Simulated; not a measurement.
# TiSbNi, r2SCAN: a self-consistent calculation at fixed positions

Program: an electronic-structure code (development build), plane waves with its own PAW datasets. The cell is a slab in vacuum. It was generated, and needn't be a real material.

## Input

Lengths are in Å, energies in eV and positions fractional. Keys for the starting density, mixing and convergence are left out.

```yaml
crystal:
  lattice:
    - [5.775302, 0.0, 0.0]
    - [-0.225141, 4.316216, 0.0]
    - [0.0, 0.0, 17.11476265]
  atoms:
    - { symbol: Ti, position: [0.532611, 0.73015, 0.49664726] }
    - { symbol: Sb, position: [0.75937, 0.287611, 0.50335274] }
    - { symbol: Ni, position: [0.222611, 0.249158, 0.499694] }
kpoints:
  mp_grid: { grid: [3, 4, 1], shift: [0.0, 0.0, 0.0] }
magnetization:
  spin_polarized: false
scf:
  occupations: { method: fermi_dirac }
  lower_state_search: "off"
hamiltonian:
  pseudopotentials: { kind: paw }
  xc: r2scan
efield:
  axis: 3
  dipole_correction: true
basis:
  ecutwfc: 500
```

## Result

- Free energy: -14844.2934 eV per cell, -4948.0978 eV per atom (its zero depends on the PAW datasets)
- Energy extrapolated to zero smearing: -14844.2362 eV per cell
- Valence electrons: 45
- k-points at the start of the run: 7
- Spin: not polarised

Electrons near each atom are the smooth valence density's integral over a sphere (radii in Å: Ti 1.40, Sb 1.40, Ni 1.38). The spheres may overlap, only waves up to 11 Å⁻¹ are summed, and the values aren't ionic charges.

| Atom | Electrons |
|---|---|
| Ti 1 | 10.72 |
| Sb 2 | 13.31 |
| Ni 3 | 17.19 |

Long-wave Fourier components of the smooth valence density, as its integral over the cell times exp(-iG·r), in electrons:

| h k l | d, Å | Re | Im |
|---|---|---|---|
| 0 0 1 | 17.115 | -44.3 | 0.04 |
| 0 0 2 | 8.557 | 42.2 | -0.06 |
| 1 0 0 | 5.768 | -6.21 | -1.51 |
| 0 0 3 | 5.705 | -39.3 | 0.07 |
| 1 0 1 | 5.465 | 5.86 | 1.82 |
| 1 0 -1 | 5.465 | 6.37 | 1.42 |
| 1 0 2 | 4.783 | -5.35 | -2.29 |
| 1 0 -2 | 4.783 | -6.33 | -1.52 |
| 0 1 0 | 4.316 | -3.81 | -17.9 |
| 0 0 4 | 4.279 | 35.9 | -0.07 |
| 0 1 1 | 4.185 | 4.10 | 17.6 |
| 0 1 -1 | 4.185 | 3.39 | 17.7 |
| 1 0 3 | 4.056 | 4.76 | 2.85 |
| 1 0 -3 | 4.056 | 6.11 | 1.74 |

This state isn't known to be the ground state.
